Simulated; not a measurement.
# Se4Au4LaFeGe3, PBE: a self-consistent calculation at fixed positions

Program: an electronic-structure code (development build), plane waves with its own PAW datasets. The cell is a stack of two films. It was generated, and needn't be a real material.

## Input

Lengths are in Å, energies in eV and positions fractional. Keys for the starting density, mixing and convergence are left out.

```yaml
crystal:
  lattice:
    - [4.432302, 0.072204, 0.015981]
    - [1.963125, 5.678224, 0.003058]
    - [0.040992, -0.007336, 11.57518]
  atoms:
    - { symbol: Se, position: [0.627523, 0.431699, 0.263668] }
    - { symbol: Se, position: [0.288098, 0.493957, 0.573171] }
    - { symbol: Se, position: [0.088092, 0.865959, 0.160217] }
    - { symbol: Se, position: [0.74575, 0.93859, 0.471773] }
    - { symbol: Au, position: [0.528227, 0.625703, 0.049833] }
    - { symbol: Au, position: [0.18773, 0.680587, 0.364384] }
    - { symbol: Au, position: [0.352576, 0.153331, 0.211818] }
    - { symbol: Au, position: [0.002, 0.221529, 0.516795] }
    - { symbol: La, position: [0.47279, 0.786683, 0.81458] }
    - { symbol: Fe, position: [0.187555, 0.35008, 0.709088] }
    - { symbol: Ge, position: [0.828384, 0.062151, 0.958212] }
    - { symbol: Ge, position: [0.758021, 0.200422, 0.734149] }
    - { symbol: Ge, position: [0.190133, 0.360721, 0.903116] }
kpoints:
  mp_grid: { grid: [4, 3, 2], shift: [0.0, 0.0, 0.0] }
magnetization:
  spin_polarized: false
scf:
  occupations: { method: fermi_dirac }
  lower_state_search: "off"
hamiltonian:
  pseudopotentials: { kind: paw }
  xc: pbe
basis:
  ecutwfc: 420
```

## Result

- Free energy: -98087.7830 eV per cell, -7545.2141 eV per atom (its zero depends on the PAW datasets)
- Energy extrapolated to zero smearing: -98087.6688 eV per cell
- Valence electrons: 209
- k-points at the start of the run: 14
- Spin: not polarised

Electrons near each atom are the smooth valence density's integral over a sphere (radii in Å: Se 1.40, Au 1.40, La 1.40, Fe 1.40, Ge 1.40). The spheres may overlap, only waves up to 11 Å⁻¹ are summed, and the values aren't ionic charges.

| Atom | Electrons |
|---|---|
| Se 1 | 15.19 |
| Se 2 | 15.64 |
| Se 3 | 15.16 |
| Se 4 | 15.11 |
| Au 5 | 17.87 |
| Au 6 | 18.07 |
| Au 7 | 17.84 |
| Au 8 | 17.92 |
| La 9 | 8.18 |
| Fe 10 | 16.72 |
| Ge 11 | 12.70 |
| Ge 12 | 12.99 |
| Ge 13 | 12.86 |

Long-wave Fourier components of the smooth valence density, as its integral over the cell times exp(-iG·r), in electrons:

| h k l | d, Å | Re | Im |
|---|---|---|---|
| 0 0 1 | 11.575 | -7.80 | -10.6 |
| 0 0 2 | 5.787 | -0.76 | -7.02 |
| 0 1 0 | 5.646 | -10.0 | -23.6 |
| 0 1 -1 | 5.077 | -24.1 | 17.9 |
| 0 1 1 | 5.071 | 35.2 | 1.92 |
| 1 0 0 | 4.165 | 4.61 | -22.6 |
| 1 1 0 | 4.085 | 22.8 | 18.7 |
| 0 1 -2 | 4.044 | 17.3 | 15.0 |
| 0 1 2 | 4.038 | -1.52 | 20.5 |
| 1 0 1 | 3.928 | -22.7 | 17.4 |
| 1 0 -1 | 3.910 | -14.7 | -7.14 |
| 1 1 1 | 3.860 | 2.24 | -38.6 |
| 0 0 3 | 3.858 | -12.9 | 8.85 |
| 1 1 -1 | 3.845 | 8.46 | 3.52 |

This state isn't known to be the ground state.
